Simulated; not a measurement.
# As8Tb6, r2SCAN: a self-consistent calculation at fixed positions

Program: an electronic-structure code (development build), plane waves with its own PAW datasets. The cell is a known structure type with other elements put in, at an estimated volume. It was generated, and needn't be a real material.

## Input

Lengths are in Å, energies in eV and positions fractional. Keys for the starting density, mixing and convergence are left out.

```yaml
crystal:
  lattice:
    - [-7.234822, 0.0, 2.910505]
    - [0.0, 0.0, 5.821009]
    - [0.0, 8.721764, 2.910505]
  atoms:
    - { symbol: As, position: [0.8284, 0.8438, 0.9942] }
    - { symbol: As, position: [0.1716, 0.6664, 0.0058] }
    - { symbol: As, position: [0.6716, 0.9222, 0.4942] }
    - { symbol: As, position: [0.3284, 0.088, 0.5058] }
    - { symbol: As, position: [0.3278, 0.3978, 0.841] }
    - { symbol: As, position: [0.6722, 0.5666, 0.159] }
    - { symbol: As, position: [0.1722, 0.9756, 0.341] }
    - { symbol: As, position: [0.8278, 0.4888, 0.659] }
    - { symbol: Tb, position: [0.0, 0.25, 0.0] }
    - { symbol: Tb, position: [0.5, 0.5, 0.5] }
    - { symbol: Tb, position: [0.496, 0.1418, 0.165] }
    - { symbol: Tb, position: [0.504, 0.8028, 0.835] }
    - { symbol: Tb, position: [0.004, 0.8878, 0.665] }
    - { symbol: Tb, position: [0.996, 0.5568, 0.335] }
kpoints:
  mp_grid: { grid: [3, 4, 2], shift: [0.0, 0.0, 0.5] }
magnetization:
  spin_polarized: false
scf:
  occupations: { method: fermi_dirac }
  lower_state_search: standard
hamiltonian:
  pseudopotentials: { kind: paw }
  xc: r2scan
basis:
  ecutwfc: 500
```

## Result

- Free energy: -98640.8208 eV per cell, -7045.7729 eV per atom (its zero depends on the PAW datasets)
- Energy extrapolated to zero smearing: -98640.3014 eV per cell
- Valence electrons: 234
- k-points at the start of the run: 12
- Spin: not polarised

Electrons near each atom are the smooth valence density's integral over a sphere (radii in Å: As 1.40, Tb 1.40). The spheres may overlap, only waves up to 11 Å⁻¹ are summed, and the values aren't ionic charges.

| Atom | Electrons |
|---|---|
| As 1 | 14.23 |
| As 2 | 14.23 |
| As 3 | 14.23 |
| As 4 | 14.23 |
| As 5 | 14.19 |
| As 6 | 14.19 |
| As 7 | 14.19 |
| As 8 | 14.19 |
| Tb 9 | 16.77 |
| Tb 10 | 16.77 |
| Tb 11 | 16.76 |
| Tb 12 | 16.76 |
| Tb 13 | 16.76 |
| Tb 14 | 16.76 |

Long-wave Fourier components of the smooth valence density, as its integral over the cell times exp(-iG·r), in electrons:

| h k l | d, Å | Re | Im |
|---|---|---|---|
| 1 0 -1 | 5.568 | 10.8 | 0.00 |
| 1 0 1 | 5.568 | 10.8 | 0.00 |
| 1 1 1 | 5.159 | -2.74 | 22.3 |
| 0 1 0 | 5.159 | -2.74 | 22.3 |
| 0 1 1 | 5.159 | -22.3 | -2.74 |
| 1 1 0 | 5.159 | -22.3 | -2.74 |
| 0 0 2 | 4.361 | 29.3 | 0.00 |
| 0 1 2 | 3.957 | 0.73 | -2.62 |
| 0 1 -1 | 3.957 | 2.62 | 0.73 |
| 1 1 2 | 3.957 | 2.62 | 0.73 |
| 1 1 -1 | 3.957 | 0.73 | -2.62 |
| 1 0 2 | 3.735 | 32.6 | 0.00 |
| 1 0 -2 | 3.735 | -32.6 | 0.00 |
| 1 -1 0 | 3.632 | 16.1 | -19.2 |

This state isn't known to be the ground state.
